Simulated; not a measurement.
# SbAs6Na, a composed functional: a self-consistent calculation at fixed positions

Program: an electronic-structure code (development build), plane waves with its own PAW datasets. The cell is a known structure type with other elements put in, then strained and with its atoms displaced. It was generated, and needn't be a real material.

## Input

Lengths are in Å, energies in eV and positions fractional. Keys for the starting density, mixing and convergence are left out.

```yaml
crystal:
  lattice:
    - [-0.035984, 4.836545, 4.864353]
    - [4.790703, -0.011555, 4.839924]
    - [4.799321, 4.820733, -0.020173]
  atoms:
    - { symbol: Sb, position: [0.995145, 0.995116, 0.005351] }
    - { symbol: As, position: [0.773441, 0.215884, 0.250778] }
    - { symbol: As, position: [0.210427, 0.800101, 0.213597] }
    - { symbol: As, position: [0.23267, 0.777494, 0.783677] }
    - { symbol: As, position: [0.797227, 0.238182, 0.75503] }
    - { symbol: As, position: [0.225503, 0.221875, 0.772348] }
    - { symbol: As, position: [0.776229, 0.79455, 0.222825] }
    - { symbol: Na, position: [0.507914, 0.492509, 0.497349] }
kpoints:
  mp_grid: { grid: [3, 3, 3], shift: [0.0, 0.0, 0.0] }
magnetization:
  spin_polarized: false
scf:
  occupations: { method: tetrahedron }
  lower_state_search: "off"
hamiltonian:
  pseudopotentials: { kind: paw }
  xc: { exchange: { rpw86: 0.75, slater: 0.25 }, correlation: pbe }
basis:
  ecutwfc: 420
```

## Result

- Free energy: -37038.6823 eV per cell, -4629.8353 eV per atom (its zero depends on the PAW datasets)
- Valence electrons: 114
- k-points at the start of the run: 14
- Spin: not polarised

Electrons near each atom are the smooth valence density's integral over a sphere (radii in Å: Sb 1.40, As 1.40, Na 1.40). The spheres may overlap, only waves up to 11 Å⁻¹ are summed, and the values aren't ionic charges.

| Atom | Electrons |
|---|---|
| Sb 1 | 15.33 |
| As 2 | 14.08 |
| As 3 | 14.36 |
| As 4 | 14.25 |
| As 5 | 14.14 |
| As 6 | 14.08 |
| As 7 | 14.39 |
| Na 8 | 8.58 |

Long-wave Fourier components of the smooth valence density, as its integral over the cell times exp(-iG·r), in electrons:

| h k l | d, Å | Re | Im |
|---|---|---|---|
| 1 0 0 | 5.614 | 19.1 | 0.55 |
| 0 0 1 | 5.590 | 14.6 | -0.46 |
| 0 1 0 | 5.576 | 20.5 | -0.79 |
| 1 1 1 | 5.558 | 20.3 | -0.70 |
| 1 1 0 | 4.862 | 46.1 | -1.54 |
| 1 0 1 | 4.834 | 46.4 | -4.98 |
| 0 1 1 | 4.813 | 45.5 | 1.11 |
| 1 0 -1 | 3.436 | -3.59 | -3.92 |
| 2 1 1 | 3.430 | -0.89 | -0.13 |
| 0 1 -1 | 3.427 | -1.91 | 9.45 |
| 1 -1 0 | 3.421 | -1.44 | -0.76 |
| 1 2 1 | 3.405 | -1.39 | 0.99 |
| 1 1 2 | 3.401 | -2.42 | 2.94 |
| 2 1 0 | 2.937 | -0.19 | 0.62 |

This state isn't known to be the ground state.
